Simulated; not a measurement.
# Mg2Se2O8, r2SCAN: a self-consistent calculation at fixed positions

Program: an electronic-structure code (development build), plane waves with its own PAW datasets. The cell is a known structure type with other elements put in, at an estimated volume. It was generated, and needn't be a real material. It carries a charge of +2 e.

## Input

Lengths are in Å, energies in eV and positions fractional. Keys for the starting density, mixing and convergence are left out.

```yaml
crystal:
  lattice:
    - [2.614637, 3.979334, 0.0]
    - [2.614637, -3.979334, 0.0]
    - [0.0, 0.0, -6.563644]
  atoms:
    - { symbol: Mg, position: [0.0, 0.0, 0.0] }
    - { symbol: Mg, position: [0.0, 0.0, 0.5] }
    - { symbol: Se, position: [0.35078, 0.64922, 0.75] }
    - { symbol: Se, position: [0.64922, 0.35078, 0.25] }
    - { symbol: O, position: [0.24939, 0.75061, 0.93643] }
    - { symbol: O, position: [0.75061, 0.24939, 0.43643] }
    - { symbol: O, position: [0.75061, 0.24939, 0.06357] }
    - { symbol: O, position: [0.24939, 0.75061, 0.56357] }
    - { symbol: O, position: [0.69505, 0.77137, 0.75] }
    - { symbol: O, position: [0.30495, 0.22863, 0.25] }
    - { symbol: O, position: [0.77137, 0.69505, 0.25] }
    - { symbol: O, position: [0.22863, 0.30495, 0.75] }
kpoints:
  mp_grid: { grid: [4, 4, 3], shift: [0.5, 0.5, 0.5] }
magnetization:
  spin_polarized: false
scf:
  occupations: { method: fermi_dirac }
  lower_state_search: "off"
hamiltonian:
  pseudopotentials: { kind: paw }
  xc: r2scan
total_charge: 2
basis:
  ecutwfc: 500
```

## Result

- Free energy: -19359.2140 eV per cell, -1613.2678 eV per atom (its zero depends on the PAW datasets)
- Energy extrapolated to zero smearing: -19359.0424 eV per cell
- Valence electrons: 98
- k-points at the start of the run: 12
- Spin: not polarised

Electrons near each atom are the smooth valence density's integral over a sphere (radii in Å: Mg 1.40, Se 1.40, O 0.95). The spheres may overlap, only waves up to 11 Å⁻¹ are summed, and the values aren't ionic charges.

| Atom | Electrons |
|---|---|
| Mg 1 | 9.23 |
| Mg 2 | 9.23 |
| Se 3 | 21.27 |
| Se 4 | 21.27 |
| O 5 | 6.07 |
| O 6 | 6.07 |
| O 7 | 6.07 |
| O 8 | 6.07 |
| O 9 | 6.01 |
| O 10 | 6.01 |
| O 11 | 6.01 |
| O 12 | 6.01 |

Long-wave Fourier components of the smooth valence density, as the integral over the cell of the density times exp(-iG·r), in electrons:

| h k l | d, Å | Re | Im |
|---|---|---|---|
| 1 0 0 | 4.370 | -0.81 | 0.00 |
| 0 1 0 | 4.370 | -0.81 | 0.00 |
| 1 -1 0 | 3.979 | 5.98 | 0.00 |
| 1 0 1 | 3.638 | 26.8 | 0.00 |
| 1 0 -1 | 3.638 | -26.8 | 0.00 |
| 0 1 1 | 3.638 | -26.8 | 0.00 |
| 0 1 -1 | 3.638 | 26.8 | 0.00 |
| 1 -1 1 | 3.403 | -30.1 | 0.00 |
| 1 -1 -1 | 3.403 | 30.1 | 0.00 |
| 0 0 2 | 3.282 | -13.1 | 0.00 |
| 0 1 2 | 2.624 | 26.5 | 0.00 |
| 0 1 -2 | 2.624 | 26.5 | 0.00 |
| 1 0 2 | 2.624 | 26.5 | 0.00 |
| 1 0 -2 | 2.624 | 26.5 | 0.00 |

This state isn't known to be the ground state.
